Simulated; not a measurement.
# Hg2Cl8PdNa2, PBE: a self-consistent calculation at fixed positions

Program: an electronic-structure code (development build), plane waves with its own PAW datasets. The cell is a known structure type with other elements put in, then strained and with its atoms displaced. It was generated, and needn't be a real material.

## Input

Lengths are in Å, energies in eV and positions fractional. Keys for the starting density, mixing and convergence are left out.

```yaml
crystal:
  lattice:
    - [5.440889, 3.29209, 0.153384]
    - [5.421917, -3.260237, 0.057664]
    - [3.014962, -0.120416, -8.893784]
  atoms:
    - { symbol: Hg, position: [0.138976, 0.145445, 0.574656] }
    - { symbol: Hg, position: [0.855033, 0.896343, 0.369712] }
    - { symbol: Cl, position: [0.909961, 0.928942, 0.678381] }
    - { symbol: Cl, position: [0.079267, 0.071112, 0.332661] }
    - { symbol: Cl, position: [0.87716, 0.38167, 0.862535] }
    - { symbol: Cl, position: [0.613955, 0.134382, 0.140199] }
    - { symbol: Cl, position: [0.118707, 0.632593, 0.125102] }
    - { symbol: Cl, position: [0.353501, 0.90247, 0.874635] }
    - { symbol: Pd, position: [0.97688, 0.050536, 0.993448] }
    - { symbol: Na, position: [0.380891, 0.361204, 0.840422] }
    - { symbol: Na, position: [0.655659, 0.595593, 0.174263] }
    - { symbol: Cl, position: [0.378808, 0.320087, 0.494308] }
    - { symbol: Cl, position: [0.63727, 0.651026, 0.51193] }
kpoints:
  mp_grid: { grid: [3, 4, 2], shift: [0.0, 0.5, 0.0] }
magnetization:
  spin_polarized: false
scf:
  occupations: { method: fermi_dirac }
  lower_state_search: "off"
hamiltonian:
  pseudopotentials: { kind: paw }
  xc: pbe
basis:
  ecutwfc: 420
```

## Result

- Free energy: -46217.9490 eV per cell, -3555.2268 eV per atom (its zero depends on the PAW datasets)
- Energy extrapolated to zero smearing: -46217.9490 eV per cell
- Valence electrons: 132
- k-points at the start of the run: 12
- Spin: not polarised

Electrons near each atom are the smooth valence density's integral over a sphere (radii in Å: Hg 1.40, Cl 1.28, Pd 1.40, Na 1.40). The spheres may overlap, only waves up to 11 Å⁻¹ are summed, and the values aren't ionic charges.

| Atom | Electrons |
|---|---|
| Hg 1 | 18.77 |
| Hg 2 | 18.77 |
| Cl 3 | 6.25 |
| Cl 4 | 6.50 |
| Cl 5 | 6.52 |
| Cl 6 | 6.29 |
| Cl 7 | 6.22 |
| Cl 8 | 6.28 |
| Pd 9 | 17.81 |
| Na 10 | 8.09 |
| Na 11 | 8.08 |
| Cl 12 | 6.36 |
| Cl 13 | 6.18 |

Long-wave Fourier components of the smooth valence density, as its integral over the cell times exp(-iG·r), in electrons:

| h k l | d, Å | Re | Im |
|---|---|---|---|
| 0 0 1 | 8.948 | -5.60 | -4.43 |
| 1 0 0 | 5.572 | 29.3 | 3.87 |
| 0 1 0 | 5.500 | 32.2 | -10.7 |
| 1 1 1 | 5.218 | 32.9 | -0.59 |
| 1 1 0 | 5.177 | 13.7 | -2.12 |
| 0 1 1 | 5.128 | 9.89 | -3.34 |
| 1 0 1 | 5.054 | 17.4 | 1.26 |
| 0 0 2 | 4.474 | 17.9 | 4.88 |
| 1 0 -1 | 4.461 | -22.4 | 5.25 |
| 0 1 -1 | 4.341 | -24.8 | 2.32 |
| 1 1 2 | 4.045 | -8.38 | -8.09 |
| 1 1 -1 | 3.988 | 3.35 | 2.96 |
| 0 1 2 | 3.836 | 8.27 | -4.03 |
| 1 0 2 | 3.751 | 5.66 | -5.89 |

This state isn't known to be the ground state.
